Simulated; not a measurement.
# NaBiCs2Br6, PBE: a self-consistent calculation at fixed positions

Program: an electronic-structure code (development build), plane waves with its own PAW datasets. The cell is a known structure type with other elements put in, at an estimated volume. It was generated, and needn't be a real material.

## Input

Lengths are in Å, energies in eV and positions fractional. Keys for the starting density, mixing and convergence are left out.

```yaml
crystal:
  lattice:
    - [0.0, 5.535405, 5.535405]
    - [5.535405, 0.0, 5.535405]
    - [5.535405, 5.535405, 0.0]
  atoms:
    - { symbol: Na, position: [0.0, 0.0, 0.0] }
    - { symbol: Bi, position: [0.5, 0.5, 0.5] }
    - { symbol: Cs, position: [0.25, 0.25, 0.25] }
    - { symbol: Cs, position: [0.75, 0.75, 0.75] }
    - { symbol: Br, position: [0.7477, 0.2523, 0.2523] }
    - { symbol: Br, position: [0.2523, 0.7477, 0.2523] }
    - { symbol: Br, position: [0.2523, 0.7477, 0.7477] }
    - { symbol: Br, position: [0.7477, 0.2523, 0.7477] }
    - { symbol: Br, position: [0.2523, 0.2523, 0.7477] }
    - { symbol: Br, position: [0.7477, 0.7477, 0.2523] }
kpoints:
  mp_grid: { grid: [3, 3, 3], shift: [0.0, 0.0, 0.0] }
magnetization:
  spin_polarized: false
scf:
  occupations: { method: fermi_dirac }
  lower_state_search: "off"
hamiltonian:
  pseudopotentials: { kind: paw }
  xc: pbe
basis:
  ecutwfc: 420
```

## Result

- Free energy: -41936.8437 eV per cell, -4193.6844 eV per atom (its zero depends on the PAW datasets)
- Energy extrapolated to zero smearing: -41936.8437 eV per cell
- Valence electrons: 84
- k-points at the start of the run: 4
- Spin: not polarised

Electrons near each atom are the smooth valence density's integral over a sphere (radii in Å: Na 1.40, Bi 1.40, Cs 1.40, Br 1.40). The spheres may overlap, only waves up to 11 Å⁻¹ are summed, and the values aren't ionic charges.

| Atom | Electrons |
|---|---|
| Na 1 | 8.35 |
| Bi 2 | 12.71 |
| Cs 3 | 6.68 |
| Cs 4 | 6.68 |
| Br 5 | 6.13 |
| Br 6 | 6.13 |
| Br 7 | 6.13 |
| Br 8 | 6.13 |
| Br 9 | 6.13 |
| Br 10 | 6.13 |

Long-wave Fourier components of the smooth valence density, as its integral over the cell times exp(-iG·r), in electrons:

| h k l | d, Å | Re | Im |
|---|---|---|---|
| 1 1 1 | 6.392 | -4.89 | 0.00 |
| 0 1 0 | 6.392 | -4.89 | 0.00 |
| 1 0 0 | 6.392 | -4.89 | 0.00 |
| 0 0 1 | 6.392 | -4.89 | 0.00 |
| 0 1 1 | 5.535 | 18.3 | 0.00 |
| 1 0 1 | 5.535 | 18.3 | 0.00 |
| 1 1 0 | 5.535 | 18.3 | 0.00 |
| 1 2 1 | 3.914 | 17.6 | 0.00 |
| 2 1 1 | 3.914 | 17.6 | 0.00 |
| 0 1 -1 | 3.914 | 17.6 | 0.00 |
| 1 0 -1 | 3.914 | 17.6 | 0.00 |
| 1 1 2 | 3.914 | 17.6 | 0.00 |
| 1 -1 0 | 3.914 | 17.6 | 0.00 |
| 0 1 2 | 3.338 | -1.66 | 0.00 |

This state isn't known to be the ground state.
